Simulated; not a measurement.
# CsZn4As3, a composed functional: a self-consistent calculation at fixed positions

Program: an electronic-structure code (development build), plane waves with its own PAW datasets. The cell is a slab in vacuum. It was generated, and needn't be a real material.

## Input

Lengths are in Å, energies in eV and positions fractional. Keys for the starting density, mixing and convergence are left out.

```yaml
crystal:
  lattice:
    - [4.067893, 0.0, 0.0]
    - [-0.064427, -4.195733, 0.0]
    - [0.0, 0.0, 20.505978]
  atoms:
    - { symbol: Cs, position: [0.006032, 0.948087, 0.311763] }
    - { symbol: Zn, position: [0.505858, 0.015202, 0.128157] }
    - { symbol: Zn, position: [0.050875, 0.537903, 0.124807] }
    - { symbol: Zn, position: [0.503861, 0.039854, 0.478368] }
    - { symbol: Zn, position: [0.987282, 0.515652, 0.47458] }
    - { symbol: As, position: [0.526588, 0.551078, 0.198288] }
    - { symbol: As, position: [0.529074, 0.575448, 0.418765] }
    - { symbol: As, position: [0.105603, 0.98888, 0.034974] }
kpoints:
  mp_grid: { grid: [5, 4, 1], shift: [0.5, 0.5, 0.0] }
magnetization:
  spin_polarized: false
scf:
  occupations: { method: gaussian, width: 0.1148 }
  lower_state_search: "off"
hamiltonian:
  pseudopotentials: { kind: paw }
  xc:
    exchange: { pbe: { weight: 1.0, kappa: 1.239, mu: 0.1576 } }
    correlation: lyp
basis:
  ecutwfc: 420
```

## Result

- Free energy: -33263.9388 eV per cell, -4157.9923 eV per atom (its zero depends on the PAW datasets)
- Energy extrapolated to zero smearing: -33263.9199 eV per cell
- Valence electrons: 102
- k-points at the start of the run: 10
- Spin: not polarised

Electrons near each atom are the smooth valence density's integral over a sphere (radii in Å: Cs 1.40, Zn 1.40, As 1.40). The spheres may overlap, only waves up to 11 Å⁻¹ are summed, and the values aren't ionic charges.

| Atom | Electrons |
|---|---|
| Cs 1 | 6.71 |
| Zn 2 | 11.28 |
| Zn 3 | 11.24 |
| Zn 4 | 11.22 |
| Zn 5 | 11.35 |
| As 6 | 14.14 |
| As 7 | 14.35 |
| As 8 | 13.74 |

Long-wave Fourier components of the smooth valence density, as its integral over the cell times exp(-iG·r), in electrons:

| h k l | d, Å | Re | Im |
|---|---|---|---|
| 0 0 1 | 20.506 | -3.83 | -53.1 |
| 0 0 2 | 10.253 | 25.0 | -13.3 |
| 0 0 3 | 6.835 | -30.6 | -36.1 |
| 0 0 4 | 5.127 | 2.39 | 20.6 |
| 0 1 0 | 4.196 | -5.59 | 11.6 |
| 0 1 1 | 4.111 | 24.3 | 8.28 |
| 0 1 -1 | 4.111 | 6.96 | -10.0 |
| 0 0 5 | 4.101 | -4.57 | -13.6 |
| 1 0 0 | 4.067 | -9.90 | -4.99 |
| 1 0 1 | 3.990 | 12.9 | -0.38 |
| 1 0 -1 | 3.990 | 14.1 | -21.8 |
| 0 1 2 | 3.883 | 9.03 | -6.65 |
| 0 1 -2 | 3.883 | 11.7 | 2.94 |
| 1 0 2 | 3.781 | 2.04 | -8.49 |

This state isn't known to be the ground state.
